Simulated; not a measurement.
# Fe2YB2Ni2Si2Nb2, a composed functional: a self-consistent calculation at fixed positions

Program: an electronic-structure code (development build), plane waves with its own PAW datasets. The cell is a stack of two films. It was generated, and needn't be a real material.

## Input

Lengths are in Å, energies in eV and positions fractional. Keys for the starting density, mixing and convergence are left out.

```yaml
crystal:
  lattice:
    - [7.962246, -0.05749, 0.132981]
    - [0.850771, -3.441766, 0.068672]
    - [0.10076, -0.093966, 6.197071]
  atoms:
    - { symbol: Fe, position: [0.496083, 0.101872, 0.302529] }
    - { symbol: Fe, position: [0.317203, 0.735699, 0.105354] }
    - { symbol: "Y", position: [0.890893, 0.90628, 0.185953] }
    - { symbol: B, position: [0.184236, 0.323002, 0.231998] }
    - { symbol: B, position: [0.58305, 0.538017, 0.161845] }
    - { symbol: Ni, position: [0.168408, 0.846928, 0.855165] }
    - { symbol: Ni, position: [0.230688, 0.262816, 0.488315] }
    - { symbol: Si, position: [0.709282, 0.044872, 0.490185] }
    - { symbol: Si, position: [0.66556, 0.059233, 0.836839] }
    - { symbol: Nb, position: [0.504683, 0.639456, 0.659338] }
    - { symbol: Nb, position: [0.910362, 0.469527, 0.699496] }
kpoints:
  mp_grid: { grid: [3, 5, 3], shift: [0.5, 0.0, 0.5] }
magnetization:
  spin_polarized: false
scf:
  occupations: { method: fermi_dirac }
  lower_state_search: "off"
hamiltonian:
  pseudopotentials: { kind: paw }
  xc: { exchange: b88, correlation: lyp }
basis:
  ecutwfc: 420
```

## Result

- Free energy: -35250.2564 eV per cell, -3204.5688 eV per atom (its zero depends on the PAW datasets)
- Energy extrapolated to zero smearing: -35250.0845 eV per cell
- Valence electrons: 119
- k-points at the start of the run: 23
- Spin: not polarised

Electrons near each atom are the smooth valence density's integral over a sphere (radii in Å: Fe 1.40, Y 1.40, B 1.15, Ni 1.38, Si 1.40, Nb 1.40). The spheres may overlap, only waves up to 11 Å⁻¹ are summed, and the values aren't ionic charges.

| Atom | Electrons |
|---|---|
| Fe 1 | 16.41 |
| Fe 2 | 16.31 |
| Y 3 | 9.11 |
| B 4 | 3.28 |
| B 5 | 2.71 |
| Ni 6 | 17.90 |
| Ni 7 | 18.02 |
| Si 8 | 4.49 |
| Si 9 | 3.95 |
| Nb 10 | 11.48 |
| Nb 11 | 11.21 |

Long-wave Fourier components of the smooth valence density, as its integral over the cell times exp(-iG·r), in electrons:

| h k l | d, Å | Re | Im |
|---|---|---|---|
| 1 0 0 | 7.714 | -8.95 | -28.5 |
| 0 0 1 | 6.192 | -5.34 | -1.77 |
| 1 0 1 | 4.888 | 5.35 | 12.9 |
| 1 0 -1 | 4.772 | 8.78 | -19.8 |
| 2 0 0 | 3.857 | -7.55 | 1.88 |
| 1 1 0 | 3.471 | 1.69 | -2.28 |
| 0 1 0 | 3.434 | 9.05 | 8.15 |
| 2 0 1 | 3.310 | 8.98 | -0.62 |
| 2 0 -1 | 3.239 | -17.5 | 5.74 |
| 0 0 2 | 3.096 | -9.87 | -3.42 |
| 1 1 1 | 3.084 | 51.5 | 11.8 |
| 0 1 1 | 3.043 | -3.54 | 17.3 |
| 1 1 -1 | 2.975 | 16.7 | -11.8 |
| 0 1 -1 | 2.965 | 17.1 | 43.4 |

This state isn't known to be the ground state.
